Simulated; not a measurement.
# La2Co2AlC, a composed functional: a self-consistent calculation at fixed positions

Program: an electronic-structure code (development build), plane waves with its own PAW datasets. The cell is strained, with displaced atoms. It was generated, and needn't be a real material.

## Input

Lengths are in Å, energies in eV and positions fractional. Keys for the starting density, mixing and convergence are left out.

```yaml
crystal:
  lattice:
    - [-2.067924, 3.066276, 4.531755]
    - [4.137307, 0.008781, -0.005236]
    - [2.08076, 3.049874, -4.514812]
  atoms:
    - { symbol: La, position: [0.181065, 0.676244, 0.807766] }
    - { symbol: La, position: [0.823898, 0.299312, 0.190689] }
    - { symbol: Co, position: [0.310781, 0.02952, 0.30362] }
    - { symbol: Co, position: [0.712374, 0.001059, 0.708931] }
    - { symbol: Al, position: [0.503431, 0.502437, 0.487673] }
    - { symbol: C, position: [0.010542, 0.00197, 0.012086] }
kpoints:
  mp_grid: { grid: [4, 5, 4], shift: [0.5, 0.5, 0.0] }
magnetization:
  spin_polarized: false
scf:
  occupations: { method: fermi_dirac }
  lower_state_search: "off"
hamiltonian:
  pseudopotentials: { kind: paw }
  xc: { exchange: r2scan, correlation: pbe }
basis:
  ecutwfc: 500
```

## Result

- Free energy: -23583.4809 eV per cell, -3930.5801 eV per atom (its zero depends on the PAW datasets)
- Energy extrapolated to zero smearing: -23583.4123 eV per cell
- Valence electrons: 63
- k-points at the start of the run: 40
- Spin: not polarised

Electrons near each atom are the smooth valence density's integral over a sphere (radii in Å: La 1.40, Co 1.39, Al 1.40, C 1.06). The spheres may overlap, only waves up to 11 Å⁻¹ are summed, and the values aren't ionic charges.

| Atom | Electrons |
|---|---|
| La 1 | 8.26 |
| La 2 | 8.26 |
| Co 3 | 17.23 |
| Co 4 | 17.12 |
| Al 5 | 2.38 |
| C 6 | 3.93 |

Long-wave Fourier components of the smooth valence density, as its integral over the cell times exp(-iG·r), in electrons:

| h k l | d, Å | Re | Im |
|---|---|---|---|
| 1 0 0 | 5.079 | -1.24 | 0.39 |
| 0 0 1 | 5.053 | -2.02 | -0.03 |
| 1 0 -1 | 4.521 | 25.3 | -0.93 |
| 1 -1 -1 | 3.766 | 25.1 | 2.39 |
| 0 1 0 | 3.759 | 25.4 | -3.05 |
| 0 1 1 | 3.434 | -16.4 | 0.40 |
| 1 -1 0 | 3.420 | -12.0 | 0.61 |
| 1 0 1 | 3.058 | -9.61 | 1.97 |
| 1 1 0 | 2.736 | -2.19 | 1.65 |
| 2 -1 -1 | 2.734 | 1.26 | -0.55 |
| 1 -1 -2 | 2.733 | -1.62 | -1.21 |
| 0 1 -1 | 2.721 | 2.36 | 0.72 |
| 2 0 -1 | 2.709 | -11.9 | 0.94 |
| 1 0 -2 | 2.697 | -10.9 | 0.32 |

This state isn't known to be the ground state.
